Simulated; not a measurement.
# Re2O6, PBE: a self-consistent calculation at fixed positions

Program: an electronic-structure code (development build), plane waves with its own PAW datasets. The cell is strained, with displaced atoms. It was generated, and needn't be a real material.

## Input

Lengths are in Å, energies in eV and positions fractional. Keys for the starting density, mixing and convergence are left out.

```yaml
crystal:
  lattice:
    - [3.825742, 0.005476, -3.81744]
    - [0.005283, 3.834928, -0.000192]
    - [3.838849, 0.005091, 3.830547]
  atoms:
    - { symbol: Re, position: [0.97323, 0.012073, 0.052499] }
    - { symbol: Re, position: [0.481859, 0.952198, 0.549925] }
    - { symbol: O, position: [0.196992, 0.005749, 0.253183] }
    - { symbol: O, position: [0.722373, 0.030952, 0.737703] }
    - { symbol: O, position: [0.044278, 0.524606, 0.033692] }
    - { symbol: O, position: [0.490317, 0.521942, 0.477142] }
    - { symbol: O, position: [0.253653, 0.980888, 0.798849] }
    - { symbol: O, position: [0.740474, 0.963035, 0.263454] }
kpoints:
  mp_grid: { grid: [4, 5, 4], shift: [0.5, 0.5, 0.5] }
magnetization:
  spin_polarized: false
scf:
  occupations: { method: fermi_dirac }
  lower_state_search: "off"
hamiltonian:
  pseudopotentials: { kind: paw }
  xc: pbe
basis:
  ecutwfc: 420
```

## Result

- Free energy: -25135.6911 eV per cell, -3141.9614 eV per atom (its zero depends on the PAW datasets)
- Energy extrapolated to zero smearing: -25135.6290 eV per cell
- Valence electrons: 66
- k-points at the start of the run: 40
- Spin: not polarised

Electrons near each atom are the smooth valence density's integral over a sphere (radii in Å: Re 1.40, O 0.95). The spheres may overlap, only waves up to 11 Å⁻¹ are summed, and the values aren't ionic charges.

| Atom | Electrons |
|---|---|
| Re 1 | 15.37 |
| Re 2 | 15.19 |
| O 3 | 5.95 |
| O 4 | 5.87 |
| O 5 | 5.73 |
| O 6 | 5.84 |
| O 7 | 5.75 |
| O 8 | 5.87 |

Long-wave Fourier components of the smooth valence density, as the integral over the cell of the density times exp(-iG·r), in electrons:

| h k l | d, Å | Re | Im |
|---|---|---|---|
| 0 0 1 | 5.423 | 0.59 | -2.36 |
| 1 0 0 | 5.404 | 0.15 | -1.06 |
| 0 1 0 | 3.835 | 28.9 | 4.27 |
| 1 0 1 | 3.832 | 28.8 | -9.50 |
| 1 0 -1 | 3.824 | 27.3 | 8.08 |
| 0 1 1 | 3.134 | 1.32 | -1.57 |
| 1 1 0 | 3.131 | 1.55 | -1.01 |
| 0 1 -1 | 3.128 | 0.36 | -3.91 |
| 1 -1 0 | 3.125 | -0.08 | 5.02 |
| 1 1 1 | 2.715 | 6.62 | -0.16 |
| 0 0 2 | 2.712 | 3.38 | -6.68 |
| 1 1 -1 | 2.708 | 4.06 | 7.36 |
| 1 -1 -1 | 2.708 | 4.37 | 6.64 |
| 1 -1 1 | 2.707 | 5.62 | -10.3 |

This state isn't known to be the ground state.
